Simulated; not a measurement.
# KPt4O6Br, PBE with spin-orbit coupling: a self-consistent calculation at fixed positions

Program: an electronic-structure code (development build), plane waves with its own PAW datasets. The cell is a known structure type with other elements put in, at an estimated volume. It was generated, and needn't be a real material.

## Input

Lengths are in Å, energies in eV and positions fractional. Keys for the starting density, mixing and convergence are left out.

```yaml
crystal:
  lattice:
    - [5.068513, 0.0, 0.0]
    - [-2.534256, 4.389465, 0.0]
    - [0.0, 0.0, 8.633923]
  atoms:
    - { symbol: K, position: [0.0, 0.0, 0.5] }
    - { symbol: Pt, position: [0.33333, 0.66667, 0.20796] }
    - { symbol: Pt, position: [0.66666, 0.33333, 0.20796] }
    - { symbol: Pt, position: [0.33333, 0.66667, 0.79204] }
    - { symbol: Pt, position: [0.66667, 0.33334, 0.79204] }
    - { symbol: O, position: [0.5, 0.0, 0.3171] }
    - { symbol: O, position: [0.5, 0.5, 0.3171] }
    - { symbol: O, position: [0.0, 0.5, 0.3171] }
    - { symbol: O, position: [0.0, 0.5, 0.6829] }
    - { symbol: O, position: [0.5, 0.5, 0.6829] }
    - { symbol: O, position: [0.5, 0.0, 0.6829] }
    - { symbol: Br, position: [0.0, 0.0, 0.0] }
kpoints:
  mp_grid: { grid: [4, 4, 2], shift: [0.0, 0.0, 0.0] }
magnetization:
  noncollinear: true
  spin_orbit: true
scf:
  occupations: { method: methfessel_paxton, width: 0.0944 }
hamiltonian:
  pseudopotentials: { kind: paw_fr }
  xc: pbe
basis:
  ecutwfc: 420
```

## Result

- Free energy: -57931.4233 eV per cell, -4827.6186 eV per atom (its zero depends on the PAW datasets)
- Energy extrapolated to zero smearing: -57931.4213 eV per cell
- Valence electrons: 124
- k-points at the start of the run: 8
- Spin: spinor wavefunctions, with every site's spin moment under 0.01 μB

Electrons near each atom are the smooth valence density's integral over a sphere (radii in Å: K 1.40, Pt 1.40, O 0.95, Br 1.40). The spheres may overlap, only waves up to 11 Å⁻¹ are summed, and the values aren't ionic charges.

| Atom | Electrons |
|---|---|
| K 1 | 7.83 |
| Pt 2 | 18.45 |
| Pt 3 | 18.45 |
| Pt 4 | 18.45 |
| Pt 5 | 18.45 |
| O 6 | 6.04 |
| O 7 | 6.04 |
| O 8 | 6.04 |
| O 9 | 6.04 |
| O 10 | 6.04 |
| O 11 | 6.04 |
| Br 12 | 5.91 |

Long-wave Fourier components of the smooth valence density, as its integral over the cell times exp(-iG·r), in electrons:

| h k l | d, Å | Re | Im |
|---|---|---|---|
| 0 0 1 | 8.634 | 1.33 | 0.00 |
| 1 0 0 | 4.389 | -26.9 | 0.00 |
| 1 -1 0 | 4.389 | -26.9 | 0.00 |
| 0 1 0 | 4.389 | -26.9 | 0.00 |
| 0 0 2 | 4.317 | -56.5 | 0.00 |
| 1 0 1 | 3.913 | -4.75 | 0.00 |
| 1 0 -1 | 3.913 | -4.75 | 0.00 |
| 1 -1 1 | 3.913 | -4.75 | 0.00 |
| 1 -1 -1 | 3.913 | -4.75 | 0.00 |
| 0 1 1 | 3.913 | -4.75 | 0.00 |
| 0 1 -1 | 3.913 | -4.75 | 0.00 |
| 1 0 2 | 3.078 | 32.9 | 0.00 |
| 1 0 -2 | 3.078 | 32.9 | 0.00 |
| 1 -1 2 | 3.078 | 32.9 | 0.00 |

This state isn't known to be the ground state.
